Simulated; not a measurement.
# YO6K2Nb, PBE +U: a self-consistent calculation at fixed positions

Program: an electronic-structure code (development build), plane waves with its own PAW datasets. The cell is a known structure type with other elements put in, at an estimated volume. It was generated, and needn't be a real material.

## Input

Lengths are in Å, energies in eV and positions fractional. Keys for the starting density, mixing and convergence are left out.

```yaml
crystal:
  lattice:
    - [0.0, 4.225673, 4.225673]
    - [4.225673, 0.0, 4.225673]
    - [4.225673, 4.225673, 0.0]
  atoms:
    - { symbol: "Y", position: [0.0, 0.0, 0.0] }
    - { symbol: O, position: [0.7335, 0.2665, 0.2665] }
    - { symbol: O, position: [0.2665, 0.7335, 0.2665] }
    - { symbol: O, position: [0.2665, 0.7335, 0.7335] }
    - { symbol: O, position: [0.7335, 0.2665, 0.7335] }
    - { symbol: O, position: [0.2665, 0.2665, 0.7335] }
    - { symbol: O, position: [0.7335, 0.7335, 0.2665] }
    - { symbol: K, position: [0.25, 0.25, 0.25] }
    - { symbol: K, position: [0.75, 0.75, 0.75] }
    - { symbol: Nb, position: [0.5, 0.5, 0.5], spin: 1.0 }
kpoints:
  mp_grid: { grid: [4, 4, 4], shift: [0.0, 0.0, 0.0] }
magnetization:
  spin_polarized: true
  magnetic_field: 32.59
scf:
  occupations: { method: methfessel_paxton, width: 0.0182 }
hamiltonian:
  pseudopotentials: { kind: paw }
  xc: pbe
  hubbard:
    projectors: all-electron-ortho-atomic
    sites: [{ species: Nb, l: d, u_eff: 3.4 }]
basis:
  ecutwfc: 420
```

## Result

- Free energy: -14885.2789 eV per cell, -1488.5279 eV per atom (its zero depends on the PAW datasets)
- Energy extrapolated to zero smearing: -14885.2788 eV per cell
- Valence electrons: 78
- k-points at the start of the run: 8
- Spin: collinear
- Total spin moment of the cell: about 2.0 μB

Electrons near each atom are the smooth valence density's integral over a sphere (radii in Å: Y 1.40, O 0.95, K 1.40, Nb 1.40). The spheres may overlap, only waves up to 11 Å⁻¹ are summed, and the values aren't ionic charges. The spin moments are the program's own, from other spheres that don't overlap.

| Atom | Electrons | Spin moment, μB |
|---|---|---|
| Y 1 | 9.07 | -0.01 |
| O 2 | 5.65 | 0.32 |
| O 3 | 5.65 | 0.32 |
| O 4 | 5.65 | 0.32 |
| O 5 | 5.65 | 0.32 |
| O 6 | 5.65 | 0.32 |
| O 7 | 5.65 | 0.32 |
| K 8 | 7.85 | 0.00 |
| K 9 | 7.85 | 0.00 |
| Nb 10 | 12.09 | -0.06 |

Eigenvalues of the Hubbard occupation matrices (spin up; spin down):

- Nb 10 4d: 0.25 0.25 0.25 0.34 0.34; 0.29 0.29 0.29 0.36 0.36

Long-wave Fourier components of the smooth valence density, as its integral over the cell times exp(-iG·r), in electrons:

| h k l | d, Å | Re | Im |
|---|---|---|---|
| 0 0 1 | 4.879 | -5.12 | 0.00 |
| 0 1 0 | 4.879 | -5.12 | 0.00 |
| 1 0 0 | 4.879 | -5.12 | 0.00 |
| 1 1 1 | 4.879 | -5.12 | 0.00 |
| 0 1 1 | 4.226 | 13.8 | 0.00 |
| 1 0 1 | 4.226 | 13.8 | 0.00 |
| 1 1 0 | 4.226 | 13.8 | 0.00 |
| 0 1 -1 | 2.988 | 13.3 | 0.00 |
| 1 0 -1 | 2.988 | 13.3 | 0.00 |
| 1 1 2 | 2.988 | 13.3 | 0.00 |
| 1 -1 0 | 2.988 | 13.3 | 0.00 |
| 1 2 1 | 2.988 | 13.3 | 0.00 |
| 2 1 1 | 2.988 | 13.3 | 0.00 |
| 0 1 2 | 2.548 | -0.31 | 0.00 |

This state isn't known to be the ground state.
